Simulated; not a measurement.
# Fe2TiSn, r2SCAN +U: a self-consistent calculation at fixed positions

Program: an electronic-structure code (development build), plane waves with its own PAW datasets. The cell is strained, with displaced atoms. It was generated, and needn't be a real material.

## Input

Lengths are in Å, energies in eV and positions fractional. Keys for the starting density, mixing and convergence are left out.

```yaml
crystal:
  lattice:
    - [0.032143, 3.071541, 3.07048]
    - [3.089207, 0.0048, 3.097823]
    - [3.091489, 3.101167, 0.002517]
  atoms:
    - { symbol: Fe, position: [0.263113, 0.27742, 0.240605], spin: 4.0 }
    - { symbol: Fe, position: [0.776827, 0.736598, 0.769889], spin: -4.0 }
    - { symbol: Ti, position: [0.507082, 0.499551, 0.492598], spin: 1.0 }
    - { symbol: Sn, position: [0.968999, 0.996087, 0.010613] }
kpoints:
  mp_grid: { grid: [5, 5, 5], shift: [0.0, 0.5, 0.0] }
magnetization:
  spin_polarized: true
scf:
  occupations: { method: fermi_dirac, width: 0.0291 }
hamiltonian:
  pseudopotentials: { kind: paw }
  xc: r2scan
  hubbard:
    projectors: all-electron-ortho-atomic
    sites:
      - { species: Fe, l: d, u_eff: 6.24 }
      - { species: Ti, l: d, u_eff: 4.66 }
basis:
  ecutwfc: 500
```

## Result

- Free energy: -17505.7793 eV per cell, -4376.4448 eV per atom (its zero depends on the PAW datasets)
- Energy extrapolated to zero smearing: -17505.7783 eV per cell
- Valence electrons: 58
- k-points at the start of the run: 63
- Spin: collinear
- Total spin moment of the cell: about -3.7 μB

Electrons near each atom are the smooth valence density's integral over a sphere (radii in Å: Fe 1.40, Ti 1.40, Sn 1.40). The spheres may overlap, only waves up to 11 Å⁻¹ are summed, and the values aren't ionic charges. The spin moments are the program's own, from other spheres that don't overlap.

| Atom | Electrons | Spin moment, μB |
|---|---|---|
| Fe 1 | 15.81 | -2.79 |
| Fe 2 | 15.80 | -2.80 |
| Ti 3 | 11.10 | 1.67 |
| Sn 4 | 12.77 | -0.01 |

Long-wave Fourier components of the smooth valence density, as the integral over the cell of the density times exp(-iG·r), in electrons:

| h k l | d, Å | Re | Im |
|---|---|---|---|
| 1 1 1 | 3.572 | 0.79 | 1.43 |
| 0 0 1 | 3.568 | 3.37 | -1.10 |
| 0 1 0 | 3.565 | -2.14 | 0.34 |
| 1 0 0 | 3.523 | 1.96 | 2.04 |
| 1 0 1 | 3.084 | -6.98 | 4.75 |
| 1 1 0 | 3.083 | -7.21 | 5.45 |
| 0 1 1 | 3.074 | -7.34 | 1.82 |
| 1 1 2 | 2.189 | 29.0 | -3.52 |
| 0 1 -1 | 2.189 | 29.2 | 0.09 |
| 1 2 1 | 2.187 | 28.9 | -3.39 |
| 2 1 1 | 2.171 | 28.1 | -4.13 |
| 1 0 -1 | 2.166 | 29.1 | -0.70 |
| 1 -1 0 | 2.165 | 28.9 | -0.75 |
| 1 0 2 | 1.867 | -3.20 | 0.74 |

This state isn't known to be the ground state.
